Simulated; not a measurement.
# MnBr2, PBE: a self-consistent calculation at fixed positions

Program: an electronic-structure code (development build), plane waves with its own PAW datasets. The cell matches entry 9009109 of the Crystallography Open Database, at 1.008 times its volume per atom.

## Input

Lengths are in Å, energies in eV and positions fractional. Keys for the starting density, mixing and convergence are left out.

```yaml
crystal:
  lattice:
    - [3.830119, 0.0, 0.0]
    - [-1.91506, 3.316983, 0.0]
    - [0.0, 0.0, 6.206397]
  atoms:
    - { symbol: Mn, position: [0.0, 0.0, 0.0] }
    - { symbol: Br, position: [0.33333, 0.66667, 0.25] }
    - { symbol: Br, position: [0.66667, 0.33333, 0.75] }
kpoints:
  mp_grid: { grid: [5, 5, 3], shift: [0.0, 0.0, 0.0] }
magnetization:
  spin_polarized: false
scf:
  occupations: { method: fermi_dirac }
  lower_state_search: "off"
hamiltonian:
  pseudopotentials: { kind: paw }
  xc: pbe
basis:
  ecutwfc: 420
```

## Result

- Free energy: -9464.9973 eV per cell, -3154.9991 eV per atom (its zero depends on the PAW datasets)
- Energy extrapolated to zero smearing: -9464.8833 eV per cell
- Valence electrons: 29
- k-points at the start of the run: 12
- Spin: not polarised

Electrons near each atom are the smooth valence density's integral over a sphere (radii in Å: Mn 1.40, Br 1.40). The spheres may overlap, only waves up to 11 Å⁻¹ are summed, and the values aren't ionic charges.

| Atom | Electrons |
|---|---|
| Mn 1 | 13.99 |
| Br 2 | 6.02 |
| Br 3 | 6.02 |

Long-wave Fourier components of the smooth valence density, as its integral over the cell times exp(-iG·r), in electrons:

| h k l | d, Å | Re | Im |
|---|---|---|---|
| 0 0 1 | 6.206 | 13.5 | 0.00 |
| 0 1 0 | 3.317 | 7.61 | 0.00 |
| 1 0 0 | 3.317 | 7.61 | 0.00 |
| 1 -1 0 | 3.317 | 7.61 | 0.00 |
| 0 0 2 | 3.103 | 4.57 | 0.00 |
| 0 1 1 | 2.925 | 14.8 | 0.00 |
| 0 1 -1 | 2.925 | 5.53 | 0.00 |
| 1 -1 1 | 2.925 | 14.8 | 0.00 |
| 1 -1 -1 | 2.925 | 5.53 | 0.00 |
| 1 0 1 | 2.925 | 5.53 | 0.00 |
| 1 0 -1 | 2.925 | 14.8 | 0.00 |
| 0 1 2 | 2.266 | 9.79 | 0.00 |
| 0 1 -2 | 2.266 | 9.79 | 0.00 |
| 1 0 2 | 2.266 | 9.79 | 0.00 |

This state isn't known to be the ground state.
